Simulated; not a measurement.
# Sm3NIn, PBE: a self-consistent calculation at fixed positions

Program: an electronic-structure code (development build), plane waves with its own PAW datasets. The cell is strained, with displaced atoms. It was generated, and needn't be a real material.

## Input

Lengths are in Å, energies in eV and positions fractional. Keys for the starting density, mixing and convergence are left out.

```yaml
crystal:
  lattice:
    - [4.826468, 0.002611, -0.027546]
    - [0.002611, 4.937002, 0.033101]
    - [-0.027546, 0.033101, 4.862621]
  atoms:
    - { symbol: Sm, position: [0.534717, 0.515316, 0.990904] }
    - { symbol: Sm, position: [0.983813, 0.491455, 0.496856] }
    - { symbol: Sm, position: [0.482445, 0.005294, 0.51678] }
    - { symbol: "N", position: [0.467984, 0.488005, 0.503518] }
    - { symbol: In, position: [0.999156, 0.020322, 0.007334] }
kpoints:
  mp_grid: { grid: [4, 4, 4], shift: [0.5, 0.5, 0.0] }
magnetization:
  spin_polarized: true
scf:
  occupations: { method: fermi_dirac }
hamiltonian:
  pseudopotentials: { kind: paw }
  xc: pbe
basis:
  ecutwfc: 420
```

## Result

- Free energy: -30719.1189 eV per cell, -6143.8238 eV per atom (its zero depends on the PAW datasets)
- Energy extrapolated to zero smearing: -30718.8008 eV per cell
- Valence electrons: 66
- k-points at the start of the run: 32
- Spin: collinear
- Total spin moment of the cell: about 17.1 μB

Electrons near each atom are the smooth valence density's integral over a sphere (radii in Å: Sm 1.40, N 1.02, In 1.40). The spheres may overlap, only waves up to 11 Å⁻¹ are summed, and the values aren't ionic charges. The spin moments are the program's own, from other spheres that don't overlap.

| Atom | Electrons | Spin moment, μB |
|---|---|---|
| Sm 1 | 13.86 | 5.33 |
| Sm 2 | 13.88 | 5.28 |
| Sm 3 | 13.84 | 5.33 |
| N 4 | 4.86 | -0.27 |
| In 5 | 11.56 | -0.03 |

Long-wave Fourier components of the smooth valence density, as the integral over the cell of the density times exp(-iG·r), in electrons:

| h k l | d, Å | Re | Im |
|---|---|---|---|
| 0 1 0 | 4.937 | -6.35 | -1.57 |
| 0 0 1 | 4.862 | -6.25 | 1.38 |
| 1 0 0 | 4.826 | -5.88 | 1.70 |
| 0 1 1 | 3.488 | 2.48 | 1.21 |
| 1 1 0 | 3.453 | 1.98 | -5.29 |
| 1 -1 0 | 3.449 | 2.45 | -1.46 |
| 1 0 -1 | 3.445 | 2.60 | 5.26 |
| 0 1 -1 | 3.441 | 2.62 | 0.82 |
| 1 0 1 | 3.406 | 2.65 | 0.76 |
| 1 -1 -1 | 2.837 | 28.0 | 1.58 |
| 1 1 1 | 2.817 | 27.9 | -2.91 |
| 1 1 -1 | 2.814 | 27.7 | -1.90 |
| 1 -1 1 | 2.790 | 28.0 | 0.62 |
| 0 2 0 | 2.468 | 29.8 | -2.16 |

This state isn't known to be the ground state. An open f shell has many self-consistent states, and a run often ends in a higher one.
